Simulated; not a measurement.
# RhAs, a composed functional: a self-consistent calculation at fixed positions

Program: an electronic-structure code (development build), plane waves with its own PAW datasets. The cell is a known structure type with other elements put in, at an estimated volume. It was generated, and needn't be a real material.

## Input

Lengths are in Å, energies in eV and positions fractional. Keys for the starting density, mixing and convergence are left out.

```yaml
crystal:
  lattice:
    - [3.249791, 0.0, 0.0]
    - [0.0, 3.249791, 0.0]
    - [0.0, 0.0, 3.249791]
  atoms:
    - { symbol: Rh, position: [0.0, 0.0, 0.0] }
    - { symbol: As, position: [0.5, 0.5, 0.5] }
kpoints:
  mp_grid: { grid: [6, 6, 6], shift: [0.5, 0.5, 0.5] }
magnetization:
  spin_polarized: false
scf:
  occupations: { method: fermi_dirac }
  lower_state_search: "off"
hamiltonian:
  pseudopotentials: { kind: paw }
  xc: { exchange: r2scan, correlation: pbe }
basis:
  ecutwfc: 500
```

## Result

- Free energy: -11278.6011 eV per cell, -5639.3005 eV per atom (its zero depends on the PAW datasets)
- Energy extrapolated to zero smearing: -11278.5741 eV per cell
- Valence electrons: 32
- k-points at the start of the run: 10
- Spin: not polarised

Electrons near each atom are the smooth valence density's integral over a sphere (radii in Å: Rh 1.40, As 1.40). The spheres may overlap, only waves up to 11 Å⁻¹ are summed, and the values aren't ionic charges.

| Atom | Electrons |
|---|---|
| Rh 1 | 16.07 |
| As 2 | 13.90 |

Long-wave Fourier components of the smooth valence density, as the integral over the cell of the density times exp(-iG·r), in electrons:

| h k l | d, Å | Re | Im |
|---|---|---|---|
| 0 0 1 | 3.250 | 0.92 | 0.00 |
| 0 1 0 | 3.250 | 0.92 | 0.00 |
| 1 0 0 | 3.250 | 0.92 | 0.00 |
| 0 1 1 | 2.298 | 16.3 | 0.00 |
| 0 1 -1 | 2.298 | 16.3 | 0.00 |
| 1 0 1 | 2.298 | 16.3 | 0.00 |
| 1 0 -1 | 2.298 | 16.3 | 0.00 |
| 1 1 0 | 2.298 | 16.3 | 0.00 |
| 1 -1 0 | 2.298 | 16.3 | 0.00 |
| 1 1 1 | 1.876 | -0.64 | 0.00 |
| 1 1 -1 | 1.876 | -0.64 | 0.00 |
| 1 -1 1 | 1.876 | -0.64 | 0.00 |
| 1 -1 -1 | 1.876 | -0.64 | 0.00 |
| 0 0 2 | 1.625 | 10.2 | 0.00 |

This state isn't known to be the ground state.
